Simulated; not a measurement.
# Pb2Pd2O4, PBE: a self-consistent calculation at fixed positions

Program: an electronic-structure code (development build), plane waves with its own PAW datasets. The cell matches entry 2002191 of the Crystallography Open Database, at 0.999 times its volume per atom.

## Input

Lengths are in Å, energies in eV and positions fractional. Keys for the starting density, mixing and convergence are left out.

```yaml
crystal:
  lattice:
    - [0.0, 0.0, 4.65856]
    - [4.728538, -2.730656, 2.32928]
    - [4.728538, 2.730656, -2.32928]
  atoms:
    - { symbol: Pb, position: [0.0247, 0.75, 0.25] }
    - { symbol: Pb, position: [0.9753, 0.25, 0.75] }
    - { symbol: Pd, position: [0.5, 0.0, 0.5], spin: 1, spin_axis: [-0.5767, 0.43816, 0.68952] }
    - { symbol: Pd, position: [0.5, 0.5, 0.0], spin: 1, spin_axis: [0.03068, -0.64581, 0.76288] }
    - { symbol: O, position: [0.0, 0.354, 0.354] }
    - { symbol: O, position: [0.5, 0.146, 0.146] }
    - { symbol: O, position: [0.0, 0.646, 0.646] }
    - { symbol: O, position: [0.5, 0.854, 0.854] }
kpoints:
  mp_grid: { grid: [5, 4, 4], shift: [0.5, 0.5, 0.5] }
magnetization:
  noncollinear: true
  spin_orbit: false
scf:
  occupations: { method: fermi_dirac }
hamiltonian:
  pseudopotentials: { kind: paw }
  xc: pbe
basis:
  ecutwfc: 420
```

## Result

- Free energy: -40024.6275 eV per cell, -5003.0784 eV per atom (its zero depends on the PAW datasets)
- Energy extrapolated to zero smearing: -40024.6159 eV per cell
- Valence electrons: 88
- k-points at the start of the run: 26
- Spin: spinor wavefunctions, with every site's spin moment under 0.01 μB

Electrons near each atom are the smooth valence density's integral over a sphere (radii in Å: Pb 1.40, Pd 1.40, O 0.95). The spheres may overlap, only waves up to 11 Å⁻¹ are summed, and the values aren't ionic charges.

| Atom | Electrons |
|---|---|
| Pb 1 | 12.00 |
| Pb 2 | 12.00 |
| Pd 3 | 17.49 |
| Pd 4 | 17.49 |
| O 5 | 5.64 |
| O 6 | 5.64 |
| O 7 | 5.64 |
| O 8 | 5.64 |

Long-wave Fourier components of the smooth valence density, as the integral over the cell of the density times exp(-iG·r), in electrons:

| h k l | d, Å | Re | Im |
|---|---|---|---|
| 0 1 1 | 4.729 | -14.4 | 0.00 |
| 1 0 -1 | 4.179 | -9.39 | 0.00 |
| 1 1 0 | 4.179 | -9.39 | 0.00 |
| 1 0 0 | 3.544 | -8.78 | 0.00 |
| 1 1 -1 | 3.544 | 8.78 | 0.00 |
| 1 0 -2 | 2.836 | -36.0 | 0.00 |
| 1 1 1 | 2.836 | 36.0 | 0.00 |
| 1 2 0 | 2.836 | -36.0 | 0.00 |
| 1 -1 -1 | 2.836 | 36.0 | 0.00 |
| 0 1 -1 | 2.731 | -18.4 | 0.00 |
| 1 2 1 | 2.611 | 16.7 | 0.00 |
| 1 -1 -2 | 2.611 | 16.7 | 0.00 |
| 0 0 2 | 2.365 | 3.55 | 0.00 |
| 0 2 0 | 2.365 | 3.55 | 0.00 |

This state isn't known to be the ground state.
